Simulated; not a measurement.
# STh, PBEsol: a self-consistent calculation at fixed positions

Program: an electronic-structure code (development build), plane waves with its own PAW datasets. The cell is a known structure type with other elements put in, at an estimated volume. It was generated, and needn't be a real material.

## Input

Lengths are in Å, energies in eV and positions fractional. Keys for the starting density, mixing and convergence are left out.

```yaml
crystal:
  lattice:
    - [0.0, 2.928151, 2.928151]
    - [2.928151, 0.0, 2.928151]
    - [2.928151, 2.928151, 0.0]
  atoms:
    - { symbol: S, position: [0.5, 0.5, 0.5] }
    - { symbol: Th, position: [0.0, 0.0, 0.0] }
kpoints:
  mp_grid: { grid: [5, 5, 5], shift: [0.0, 0.0, 0.0] }
magnetization:
  spin_polarized: false
scf:
  occupations: { method: fermi_dirac }
  lower_state_search: "off"
hamiltonian:
  pseudopotentials: { kind: paw }
  xc: pbesol
basis:
  ecutwfc: 420
```

## Result

- Free energy: -13944.7398 eV per cell, -6972.3699 eV per atom (its zero depends on the PAW datasets)
- Energy extrapolated to zero smearing: -13944.7038 eV per cell
- Valence electrons: 18
- k-points at the start of the run: 10
- Spin: not polarised

Electrons near each atom are the smooth valence density's integral over a sphere (radii in Å: S 1.32, Th 1.40). The spheres may overlap, only waves up to 11 Å⁻¹ are summed, and the values aren't ionic charges.

| Atom | Electrons |
|---|---|
| S 1 | 5.46 |
| Th 2 | 8.55 |

Long-wave Fourier components of the smooth valence density, as its integral over the cell times exp(-iG·r), in electrons:

| h k l | d, Å | Re | Im |
|---|---|---|---|
| 0 1 0 | 3.381 | 1.61 | 0.00 |
| 1 0 0 | 3.381 | 1.61 | 0.00 |
| 0 0 1 | 3.381 | 1.61 | 0.00 |
| 1 1 1 | 3.381 | 1.61 | 0.00 |
| 0 1 1 | 2.928 | 6.08 | 0.00 |
| 1 0 1 | 2.928 | 6.08 | 0.00 |
| 1 1 0 | 2.928 | 6.08 | 0.00 |
| 1 -1 0 | 2.071 | 2.20 | 0.00 |
| 0 1 -1 | 2.071 | 2.20 | 0.00 |
| 1 0 -1 | 2.071 | 2.20 | 0.00 |
| 1 2 1 | 2.071 | 2.20 | 0.00 |
| 2 1 1 | 2.071 | 2.20 | 0.00 |
| 1 1 2 | 2.071 | 2.20 | 0.00 |
| 0 2 1 | 1.766 | 0.11 | 0.00 |

This state isn't known to be the ground state.
